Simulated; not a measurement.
# Cu4O4Ca2Br2Sr2S2, PBE: a self-consistent calculation at fixed positions

Program: an electronic-structure code (development build), plane waves with its own PAW datasets. The cell is a stack of two films. It was generated, and needn't be a real material.

## Input

Lengths are in Å, energies in eV and positions fractional. Keys for the starting density, mixing and convergence are left out.

```yaml
crystal:
  lattice:
    - [9.093812, 0.002652, 0.000199]
    - [0.799715, -3.734128, 4.6e-05]
    - [0.000185, -6.6e-05, 8.451321]
  atoms:
    - { symbol: Cu, position: [0.443232, 0.98565, 0.314377] }
    - { symbol: O, position: [0.494966, 0.947602, 0.071596] }
    - { symbol: O, position: [0.443234, 0.464851, 0.267807] }
    - { symbol: Ca, position: [0.681873, 0.394242, 0.127738] }
    - { symbol: Ca, position: [0.345134, 0.513639, 0.037158] }
    - { symbol: Br, position: [0.141902, 0.122841, 0.212694] }
    - { symbol: Br, position: [0.786971, 0.82198, 0.372597] }
    - { symbol: Sr, position: [0.840418, 0.96002, 0.71021] }
    - { symbol: Sr, position: [0.227957, 0.738921, 0.621772] }
    - { symbol: Cu, position: [0.076236, 0.3175, 0.911222] }
    - { symbol: S, position: [0.642453, 0.592438, 0.50996] }
    - { symbol: S, position: [0.41103, 0.174585, 0.813626] }
    - { symbol: Cu, position: [0.508144, 0.128743, 0.555931] }
    - { symbol: Cu, position: [0.572803, 0.614426, 0.809195] }
    - { symbol: O, position: [0.071865, 0.845019, 0.879385] }
    - { symbol: O, position: [0.029831, 0.298689, 0.677774] }
kpoints:
  mp_grid: { grid: [2, 5, 2], shift: [0.5, 0.5, 0.5] }
magnetization:
  spin_polarized: false
scf:
  occupations: { method: fermi_dirac }
  lower_state_search: "off"
hamiltonian:
  pseudopotentials: { kind: paw }
  xc: pbe
basis:
  ecutwfc: 420
```

## Result

- Free energy: -46867.1692 eV per cell, -2929.1981 eV per atom (its zero depends on the PAW datasets)
- Energy extrapolated to zero smearing: -46867.0576 eV per cell
- Valence electrons: 166
- k-points at the start of the run: 10
- Spin: not polarised

Electrons near each atom are the smooth valence density's integral over a sphere (radii in Å: Cu 1.40, O 0.95, Ca 1.40, Br 1.40, Sr 1.40, S 1.32). The spheres may overlap, only waves up to 11 Å⁻¹ are summed, and the values aren't ionic charges.

| Atom | Electrons |
|---|---|
| Cu 1 | 19.00 |
| O 2 | 5.59 |
| O 3 | 5.66 |
| Ca 4 | 8.44 |
| Ca 5 | 8.93 |
| Br 6 | 6.07 |
| Br 7 | 6.41 |
| Sr 8 | 8.15 |
| Sr 9 | 8.05 |
| Cu 10 | 18.89 |
| S 11 | 5.72 |
| S 12 | 5.56 |
| Cu 13 | 18.91 |
| Cu 14 | 18.51 |
| O 15 | 5.63 |
| O 16 | 5.59 |

Long-wave Fourier components of the smooth valence density, as its integral over the cell times exp(-iG·r), in electrons:

| h k l | d, Å | Re | Im |
|---|---|---|---|
| 1 0 0 | 8.893 | -41.5 | -9.84 |
| 0 0 1 | 8.451 | 4.51 | 17.9 |
| 1 0 1 | 6.126 | 15.9 | 7.97 |
| 1 0 -1 | 6.126 | 23.6 | -30.0 |
| 2 0 0 | 4.446 | 45.9 | -17.2 |
| 0 0 2 | 4.226 | -11.0 | 10.1 |
| 2 0 1 | 3.935 | 24.1 | -4.63 |
| 2 0 -1 | 3.935 | -25.9 | -26.4 |
| 1 0 2 | 3.817 | 9.43 | 1.12 |
| 1 0 -2 | 3.817 | 0.38 | -10.7 |
| 0 1 0 | 3.734 | 5.94 | -10.9 |
| 1 1 0 | 3.733 | -18.0 | -14.4 |
| 0 1 1 | 3.416 | -27.1 | -17.3 |
| 0 1 -1 | 3.416 | -24.8 | 10.4 |

This state isn't known to be the ground state.
